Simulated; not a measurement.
# AgCl, a composed functional: a self-consistent calculation at fixed positions

Program: an electronic-structure code (development build), plane waves with its own PAW datasets. The cell is a known structure type with other elements put in, at an estimated volume. It was generated, and needn't be a real material.

## Input

Lengths are in Å, energies in eV and positions fractional. Keys for the starting density, mixing and convergence are left out.

```yaml
crystal:
  lattice:
    - [0.0, 2.892931, 2.892931]
    - [2.892931, 0.0, 2.892931]
    - [2.892931, 2.892931, 0.0]
  atoms:
    - { symbol: Ag, position: [0.0, 0.0, 0.0] }
    - { symbol: Cl, position: [0.5, 0.5, 0.5] }
kpoints:
  mp_grid: { grid: [5, 5, 5], shift: [0.0, 0.0, 0.0] }
magnetization:
  spin_polarized: false
scf:
  occupations: { method: methfessel_paxton, width: 0.1702 }
  lower_state_search: "off"
hamiltonian:
  pseudopotentials: { kind: paw }
  xc:
    exchange: { pbe: { weight: 1.0, kappa: 1.107, mu: 0.2259 } }
    correlation: pbe
basis:
  ecutwfc: 420
```

## Result

- Free energy: -8683.9614 eV per cell, -4341.9807 eV per atom (its zero depends on the PAW datasets)
- Energy extrapolated to zero smearing: -8683.9614 eV per cell
- Valence electrons: 26
- k-points at the start of the run: 10
- Spin: not polarised

Electrons near each atom are the smooth valence density's integral over a sphere (radii in Å: Ag 1.40, Cl 1.28). The spheres may overlap, only waves up to 11 Å⁻¹ are summed, and the values aren't ionic charges.

| Atom | Electrons |
|---|---|
| Ag 1 | 17.77 |
| Cl 2 | 6.17 |

Long-wave Fourier components of the smooth valence density, as its integral over the cell times exp(-iG·r), in electrons:

| h k l | d, Å | Re | Im |
|---|---|---|---|
| 0 0 1 | 3.341 | 9.55 | 0.00 |
| 0 1 0 | 3.341 | 9.55 | 0.00 |
| 1 0 0 | 3.341 | 9.55 | 0.00 |
| 1 1 1 | 3.341 | 9.55 | 0.00 |
| 0 1 1 | 2.893 | 15.7 | 0.00 |
| 1 0 1 | 2.893 | 15.7 | 0.00 |
| 1 1 0 | 2.893 | 15.7 | 0.00 |
| 0 1 -1 | 2.046 | 10.2 | 0.00 |
| 1 0 -1 | 2.046 | 10.2 | 0.00 |
| 1 1 2 | 2.046 | 10.2 | 0.00 |
| 1 -1 0 | 2.046 | 10.2 | 0.00 |
| 1 2 1 | 2.046 | 10.2 | 0.00 |
| 2 1 1 | 2.046 | 10.2 | 0.00 |
| 0 1 2 | 1.744 | 6.15 | 0.00 |

This state isn't known to be the ground state.
